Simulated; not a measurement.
# Ge8Li8, PBE: a self-consistent calculation at fixed positions

Program: an electronic-structure code (development build), plane waves with its own PAW datasets. The cell is disordered. It was generated, and needn't be a real material.

## Input

Lengths are in Å, energies in eV and positions fractional. Keys for the starting density, mixing and convergence are left out.

```yaml
crystal:
  lattice:
    - [5.887087, -0.733659, 0.300482]
    - [-0.312303, 6.908512, 0.491423]
    - [-0.570196, 0.012511, 7.122508]
  atoms:
    - { symbol: Ge, position: [0.348228, 0.194413, 0.772227] }
    - { symbol: Ge, position: [0.50029, 0.302076, 0.160573] }
    - { symbol: Ge, position: [0.217091, 0.992333, 0.080837] }
    - { symbol: Ge, position: [0.402768, 0.830398, 0.435326] }
    - { symbol: Ge, position: [0.985953, 0.309189, 0.146369] }
    - { symbol: Ge, position: [0.580823, 0.534894, 0.829721] }
    - { symbol: Ge, position: [0.684962, 0.138223, 0.527684] }
    - { symbol: Ge, position: [0.524242, 0.467086, 0.477255] }
    - { symbol: Li, position: [0.20824, 0.696291, 0.760199] }
    - { symbol: Li, position: [0.049068, 0.540827, 0.430703] }
    - { symbol: Li, position: [0.365409, 0.649361, 0.118644] }
    - { symbol: Li, position: [0.200436, 0.144488, 0.42573] }
    - { symbol: Li, position: [0.842165, 0.860621, 0.358087] }
    - { symbol: Li, position: [0.953132, 0.333737, 0.775531] }
    - { symbol: Li, position: [0.916878, 0.671058, 0.055051] }
    - { symbol: Li, position: [0.684323, 0.032621, 0.998804] }
kpoints:
  mp_grid: { grid: [3, 3, 3], shift: [0.0, 0.5, 0.5] }
magnetization:
  spin_polarized: false
scf:
  occupations: { method: fermi_dirac }
  lower_state_search: "off"
hamiltonian:
  pseudopotentials: { kind: paw }
  xc: pbe
basis:
  ecutwfc: 420
```

## Result

- Free energy: -35998.0722 eV per cell, -2249.8795 eV per atom (its zero depends on the PAW datasets)
- Energy extrapolated to zero smearing: -35997.9941 eV per cell
- Valence electrons: 136
- k-points at the start of the run: 14
- Spin: not polarised

Electrons near each atom are the smooth valence density's integral over a sphere (radii in Å: Ge 1.40, Li 1.40). The spheres may overlap, only waves up to 11 Å⁻¹ are summed, and the values aren't ionic charges.

| Atom | Electrons |
|---|---|
| Ge 1 | 12.90 |
| Ge 2 | 12.91 |
| Ge 3 | 12.91 |
| Ge 4 | 12.87 |
| Ge 5 | 12.78 |
| Ge 6 | 12.90 |
| Ge 7 | 12.84 |
| Ge 8 | 12.92 |
| Li 9 | 2.62 |
| Li 10 | 2.67 |
| Li 11 | 2.83 |
| Li 12 | 2.89 |
| Li 13 | 2.63 |
| Li 14 | 2.71 |
| Li 15 | 2.76 |
| Li 16 | 2.64 |

Long-wave Fourier components of the smooth valence density, as its integral over the cell times exp(-iG·r), in electrons:

| h k l | d, Å | Re | Im |
|---|---|---|---|
| 0 0 1 | 7.124 | -2.11 | -9.87 |
| 0 1 0 | 6.821 | -3.85 | -29.3 |
| 1 0 0 | 5.859 | -36.1 | -10.1 |
| 0 1 1 | 5.115 | -2.24 | -14.3 |
| 1 -1 0 | 4.851 | 3.94 | -17.7 |
| 0 1 -1 | 4.758 | 0.39 | -2.09 |
| 1 0 -1 | 4.562 | 22.3 | -0.10 |
| 1 0 1 | 4.488 | 15.0 | -21.4 |
| 1 -1 -1 | 4.137 | 7.36 | -25.5 |
| 1 1 0 | 4.125 | 15.8 | -12.7 |
| 1 -1 1 | 3.893 | 17.8 | -2.45 |
| 1 1 1 | 3.621 | -13.6 | -15.2 |
| 0 0 2 | 3.562 | 11.6 | -7.00 |
| 1 1 -1 | 3.522 | -4.24 | -7.01 |

This state isn't known to be the ground state.
